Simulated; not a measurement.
# Si2Cu2Lu2, PBE: a self-consistent calculation at fixed positions

Program: an electronic-structure code (development build), plane waves with its own PAW datasets. The cell is strained, with displaced atoms. It was generated, and needn't be a real material.

## Input

Lengths are in Å, energies in eV and positions fractional. Keys for the starting density, mixing and convergence are left out.

```yaml
crystal:
  lattice:
    - [2.088253, 3.666099, -0.011639]
    - [-2.045707, 3.641535, -0.01845]
    - [0.01161, -0.029612, 7.06076]
  atoms:
    - { symbol: Si, position: [0.315627, 0.307257, 0.736924] }
    - { symbol: Si, position: [0.664928, 0.643648, 0.274348] }
    - { symbol: Cu, position: [0.314835, 0.372087, 0.234365] }
    - { symbol: Cu, position: [0.631083, 0.646079, 0.747727] }
    - { symbol: Lu, position: [0.987441, 0.010163, 0.959227] }
    - { symbol: Lu, position: [0.983531, 0.010093, 0.492667] }
kpoints:
  mp_grid: { grid: [5, 5, 3], shift: [0.0, 0.5, 0.5] }
magnetization:
  spin_polarized: false
scf:
  occupations: { method: fermi_dirac }
  lower_state_search: "off"
hamiltonian:
  pseudopotentials: { kind: paw }
  xc: pbe
basis:
  ecutwfc: 420
```

## Result

- Free energy: -43989.9713 eV per cell, -7331.6619 eV per atom (its zero depends on the PAW datasets)
- Energy extrapolated to zero smearing: -43989.9348 eV per cell
- Valence electrons: 96
- k-points at the start of the run: 38
- Spin: not polarised

Electrons near each atom are the smooth valence density's integral over a sphere (radii in Å: Si 1.40, Cu 1.40, Lu 1.40). The spheres may overlap, only waves up to 11 Å⁻¹ are summed, and the values aren't ionic charges.

| Atom | Electrons |
|---|---|
| Si 1 | 3.55 |
| Si 2 | 3.47 |
| Cu 3 | 18.72 |
| Cu 4 | 18.85 |
| Lu 5 | 22.91 |
| Lu 6 | 22.94 |

Long-wave Fourier components of the smooth valence density, as the integral over the cell of the density times exp(-iG·r), in electrons:

| h k l | d, Å | Re | Im |
|---|---|---|---|
| 0 0 1 | 7.061 | 0.01 | 4.86 |
| 1 1 0 | 3.654 | 27.4 | -0.37 |
| 1 0 0 | 3.616 | 19.2 | 0.43 |
| 0 1 0 | 3.580 | 15.6 | -1.53 |
| 0 0 2 | 3.530 | 0.98 | 7.72 |
| 1 1 -1 | 3.256 | -27.4 | -5.19 |
| 1 1 1 | 3.234 | 25.5 | 7.70 |
| 1 0 -1 | 3.220 | 21.8 | -1.63 |
| 1 0 1 | 3.217 | -23.5 | -2.54 |
| 0 1 -1 | 3.202 | 18.8 | -6.57 |
| 0 1 1 | 3.184 | -21.4 | 4.02 |
| 1 1 -2 | 2.549 | 34.6 | -8.03 |
| 1 1 2 | 2.528 | 38.5 | 12.0 |
| 1 0 -2 | 2.528 | 46.3 | -5.19 |

This state isn't known to be the ground state.
